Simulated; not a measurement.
# Cr4Te4, PBE with spin-orbit coupling: a self-consistent calculation at fixed positions

Program: an electronic-structure code (development build), plane waves with its own PAW datasets. The cell matches entry 1525990 of the Crystallography Open Database, at 1.000 times its volume per atom.

## Input

Lengths are in Å, energies in eV and positions fractional. Keys for the starting density, mixing and convergence are left out.

```yaml
crystal:
  lattice:
    - [3.78964876, 0.0, 0.0]
    - [-3.78964876, 6.56387164, 0.0]
    - [0.0, 0.0, 5.79946248]
  atoms:
    - { symbol: Cr, position: [0.0, 0.0, 0.0], spin: 3, spin_axis: [-0.38898, 0.2918, -0.87381] }
    - { symbol: Cr, position: [0.0, 0.5, 0.0], spin: 3, spin_axis: [-0.38898, 0.2918, -0.87381] }
    - { symbol: Cr, position: [0.0, 0.0, 0.5], spin: 3, spin_axis: [-0.38898, 0.2918, -0.87381] }
    - { symbol: Cr, position: [0.0, 0.5, 0.5], spin: 3, spin_axis: [-0.38898, 0.2918, -0.87381] }
    - { symbol: Te, position: [0.3333, 0.33335, 0.25] }
    - { symbol: Te, position: [0.3333, 0.83335, 0.25] }
    - { symbol: Te, position: [0.6666, 0.16665, 0.75] }
    - { symbol: Te, position: [0.6666, 0.66665, 0.75] }
kpoints:
  mp_grid: { grid: [6, 3, 3], shift: [0.0, 0.0, 0.0] }
magnetization:
  noncollinear: true
  spin_orbit: true
scf:
  occupations: { method: fermi_dirac }
hamiltonian:
  pseudopotentials: { kind: paw_fr }
  xc: pbe
basis:
  ecutwfc: 420
```

## Result

- Free energy: -41440.5746 eV per cell, -5180.0718 eV per atom (its zero depends on the PAW datasets)
- Energy extrapolated to zero smearing: -41440.4743 eV per cell
- Valence electrons: 120
- k-points at the start of the run: 54
- Spin: spinor wavefunctions
- Total spin moment of the cell: about (-8.9, 6.7, -0.1) μB

Electrons near each atom are the smooth valence density's integral over a sphere (radii in Å: Cr 1.40, Te 1.40). The spheres may overlap, only waves up to 11 Å⁻¹ are summed, and the values aren't ionic charges. The spin moments are the program's own, under a smooth weight round each atom that overlaps its neighbours', so an atom can show some of a neighbour's spin and they needn't add up to the total.

| Atom | Electrons | Spin moment (x, y, z), μB |
|---|---|---|
| Cr 1 | 13.61 | -1.92, 1.45, -0.01 |
| Cr 2 | 13.61 | -1.92, 1.45, -0.01 |
| Cr 3 | 13.61 | -1.92, 1.45, -0.01 |
| Cr 4 | 13.61 | -1.92, 1.45, -0.01 |
| Te 5 | 14.43 | -0.02, 0.01, 0.00 |
| Te 6 | 14.43 | -0.02, 0.01, 0.00 |
| Te 7 | 14.43 | -0.02, 0.01, 0.00 |
| Te 8 | 14.43 | -0.02, 0.01, 0.00 |

Long-wave Fourier components of the smooth valence density, as its integral over the cell times exp(-iG·r), in electrons:

| h k l | d, Å | Re | Im |
|---|---|---|---|
| 0 2 0 | 3.282 | 19.8 | 0.00 |
| 1 0 0 | 3.282 | 19.7 | -0.01 |
| 1 -2 0 | 3.282 | 19.7 | -0.01 |
| 0 0 2 | 2.900 | 0.36 | 0.00 |
| 0 2 1 | 2.856 | 31.1 | 0.00 |
| 0 2 -1 | 2.856 | -31.1 | 0.00 |
| 1 0 1 | 2.856 | -31.1 | -0.01 |
| 1 0 -1 | 2.856 | 31.1 | 0.01 |
| 1 -2 1 | 2.856 | 31.1 | 0.01 |
| 1 -2 -1 | 2.856 | -31.1 | -0.01 |
| 0 2 2 | 2.173 | 42.2 | 0.00 |
| 0 2 -2 | 2.173 | 42.2 | 0.00 |
| 1 0 2 | 2.173 | 42.2 | 0.00 |
| 1 0 -2 | 2.173 | 42.2 | 0.00 |

This state isn't known to be the ground state.
